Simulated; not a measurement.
# Cs3Cl9Mn3, a composed functional: a self-consistent calculation at fixed positions

Program: an electronic-structure code (development build), plane waves with its own PAW datasets. The cell is a slab in vacuum. It was generated, and needn't be a real material.

## Input

Lengths are in Å, energies in eV and positions fractional. Keys for the starting density, mixing and convergence are left out.

```yaml
crystal:
  lattice:
    - [7.377716, 0.0, 0.0]
    - [3.61522, 6.051139, 0.0]
    - [0.0, 0.0, 24.44164242]
  atoms:
    - { symbol: Cs, position: [0.156979, 0.132491, 0.40409244] }
    - { symbol: Cs, position: [0.472107, 0.464604, 0.65223286] }
    - { symbol: Cl, position: [0.628422, 0.152166, 0.4101505] }
    - { symbol: Cl, position: [0.631428, 0.619957, 0.41015771] }
    - { symbol: Cl, position: [0.169536, 0.636415, 0.41196053] }
    - { symbol: Cl, position: [0.982421, 0.450045, 0.64671293] }
    - { symbol: Cl, position: [0.471097, 0.956281, 0.64936503] }
    - { symbol: Cl, position: [0.990324, 0.964792, 0.64702489] }
    - { symbol: Cs, position: [0.793566, 0.823396, 0.52688552] }
    - { symbol: Mn, position: [0.139974, 0.128122, 0.59007807] }
    - { symbol: Mn, position: [0.475973, 0.481968, 0.47739538] }
    - { symbol: Mn, position: [0.479686, 0.468488, 0.34776714] }
    - { symbol: Cl, position: [0.297244, 0.306284, 0.52494958] }
    - { symbol: Cl, position: [0.815915, 0.273587, 0.53142144] }
    - { symbol: Cl, position: [0.286574, 0.80836, 0.53491321] }
kpoints:
  mp_grid: { grid: [3, 3, 1], shift: [0.0, 0.5, 0.0] }
magnetization:
  spin_polarized: false
scf:
  occupations: { method: fermi_dirac }
  lower_state_search: "off"
hamiltonian:
  pseudopotentials: { kind: paw }
  xc: { exchange: r2scan, correlation: pbe }
efield:
  axis: 3
  dipole_correction: true
basis:
  ecutwfc: 500
```

## Result

- Free energy: -38533.9261 eV per cell, -2568.9284 eV per atom (its zero depends on the PAW datasets)
- Energy extrapolated to zero smearing: -38533.6298 eV per cell
- Valence electrons: 135
- k-points at the start of the run: 5
- Spin: not polarised

Electrons near each atom are the smooth valence density's integral over a sphere (radii in Å: Cs 1.40, Cl 1.28, Mn 1.40). The spheres may overlap, only waves up to 11 Å⁻¹ are summed, and the values aren't ionic charges.

| Atom | Electrons |
|---|---|
| Cs 1 | 6.69 |
| Cs 2 | 6.69 |
| Cl 3 | 6.25 |
| Cl 4 | 6.27 |
| Cl 5 | 6.25 |
| Cl 6 | 6.19 |
| Cl 7 | 6.19 |
| Cl 8 | 6.21 |
| Cs 9 | 6.70 |
| Mn 10 | 14.06 |
| Mn 11 | 14.05 |
| Mn 12 | 14.01 |
| Cl 13 | 6.26 |
| Cl 14 | 6.26 |
| Cl 15 | 6.29 |

Long-wave Fourier components of the smooth valence density, as its integral over the cell times exp(-iG·r), in electrons:

| h k l | d, Å | Re | Im |
|---|---|---|---|
| 0 0 1 | 24.442 | -107 | 7.11 |
| 0 0 2 | 12.221 | 45.2 | -7.03 |
| 0 0 3 | 8.147 | 9.12 | 0.53 |
| 1 0 0 | 6.333 | -19.2 | -17.0 |
| 1 1 0 | 6.265 | 27.0 | -5.69 |
| 1 0 1 | 6.131 | 17.8 | 31.5 |
| 1 0 -1 | 6.131 | 10.3 | -4.27 |
| 0 0 4 | 6.110 | -26.4 | 4.64 |
| 1 1 1 | 6.069 | -9.61 | -7.71 |
| 1 1 -1 | 6.069 | -32.1 | 17.3 |
| 0 1 0 | 6.051 | -15.8 | -15.2 |
| 0 1 1 | 5.874 | 13.7 | 29.8 |
| 0 1 -1 | 5.874 | 9.28 | -5.57 |
| 1 0 2 | 5.623 | -10.3 | -30.8 |

This state isn't known to be the ground state.
